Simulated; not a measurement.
# Si4Ni4Nb5, PBE: a self-consistent calculation at fixed positions

Program: an electronic-structure code (development build), plane waves with its own PAW datasets. The cell is a known structure type with other elements put in, then strained and with its atoms displaced. It was generated, and needn't be a real material.

## Input

Lengths are in Å, energies in eV and positions fractional. Keys for the starting density, mixing and convergence are left out.

```yaml
crystal:
  lattice:
    - [-0.022442, -0.013584, 3.497626]
    - [5.094864, -4.763036, 1.736277]
    - [5.3686, 5.014331, -1.799797]
  atoms:
    - { symbol: Si, position: [0.263081, 0.200714, 0.685612] }
    - { symbol: Si, position: [0.446304, 0.298824, 0.178485] }
    - { symbol: Si, position: [0.692713, 0.824554, 0.306385] }
    - { symbol: Si, position: [0.536579, 0.690073, 0.800756] }
    - { symbol: Ni, position: [0.368428, 0.692546, 0.465697] }
    - { symbol: Ni, position: [0.092462, 0.541308, 0.699898] }
    - { symbol: Ni, position: [0.586442, 0.321075, 0.506015] }
    - { symbol: Ni, position: [0.866636, 0.467287, 0.295241] }
    - { symbol: Nb, position: [0.102892, 0.052771, 0.309929] }
    - { symbol: Nb, position: [0.248463, 0.66834, 0.081614] }
    - { symbol: Nb, position: [0.857673, 0.939346, 0.684958] }
    - { symbol: Nb, position: [0.852674, 0.318003, 0.938048] }
    - { symbol: Nb, position: [0.463582, 0.010948, 0.990249] }
kpoints:
  mp_grid: { grid: [6, 3, 3], shift: [0.5, 0.0, 0.5] }
magnetization:
  spin_polarized: false
scf:
  occupations: { method: fermi_dirac }
  lower_state_search: "off"
hamiltonian:
  pseudopotentials: { kind: paw }
  xc: pbe
basis:
  ecutwfc: 420
```

## Result

- Free energy: -48669.3091 eV per cell, -3743.7930 eV per atom (its zero depends on the PAW datasets)
- Energy extrapolated to zero smearing: -48669.1572 eV per cell
- Valence electrons: 153
- k-points at the start of the run: 27
- Spin: not polarised

Electrons near each atom are the smooth valence density's integral over a sphere (radii in Å: Si 1.40, Ni 1.38, Nb 1.40). The spheres may overlap, only waves up to 11 Å⁻¹ are summed, and the values aren't ionic charges.

| Atom | Electrons |
|---|---|
| Si 1 | 4.02 |
| Si 2 | 4.35 |
| Si 3 | 4.33 |
| Si 4 | 4.19 |
| Ni 5 | 18.03 |
| Ni 6 | 18.11 |
| Ni 7 | 17.94 |
| Ni 8 | 18.11 |
| Nb 9 | 11.66 |
| Nb 10 | 11.49 |
| Nb 11 | 11.50 |
| Nb 12 | 11.61 |
| Nb 13 | 11.75 |

Long-wave Fourier components of the smooth valence density, as its integral over the cell times exp(-iG·r), in electrons:

| h k l | d, Å | Re | Im |
|---|---|---|---|
| 0 0 1 | 7.315 | -20.4 | -3.79 |
| 0 1 0 | 6.961 | -23.7 | 0.49 |
| 0 1 1 | 5.226 | 13.1 | -0.70 |
| 0 1 -1 | 4.877 | 17.1 | -4.40 |
| 0 0 2 | 3.658 | 5.45 | 3.24 |
| 0 2 0 | 3.481 | 11.8 | -0.79 |
| 0 1 2 | 3.334 | 13.1 | -2.89 |
| 1 0 -1 | 3.329 | 5.85 | -5.14 |
| 1 1 0 | 3.304 | 14.9 | -2.50 |
| 1 1 -1 | 3.300 | 8.68 | 1.61 |
| 1 0 0 | 3.284 | 4.13 | -2.49 |
| 0 2 1 | 3.231 | 6.03 | -2.10 |
| 0 1 -2 | 3.150 | -1.94 | -4.23 |
| 0 2 -1 | 3.062 | 7.76 | -3.84 |

This state isn't known to be the ground state.
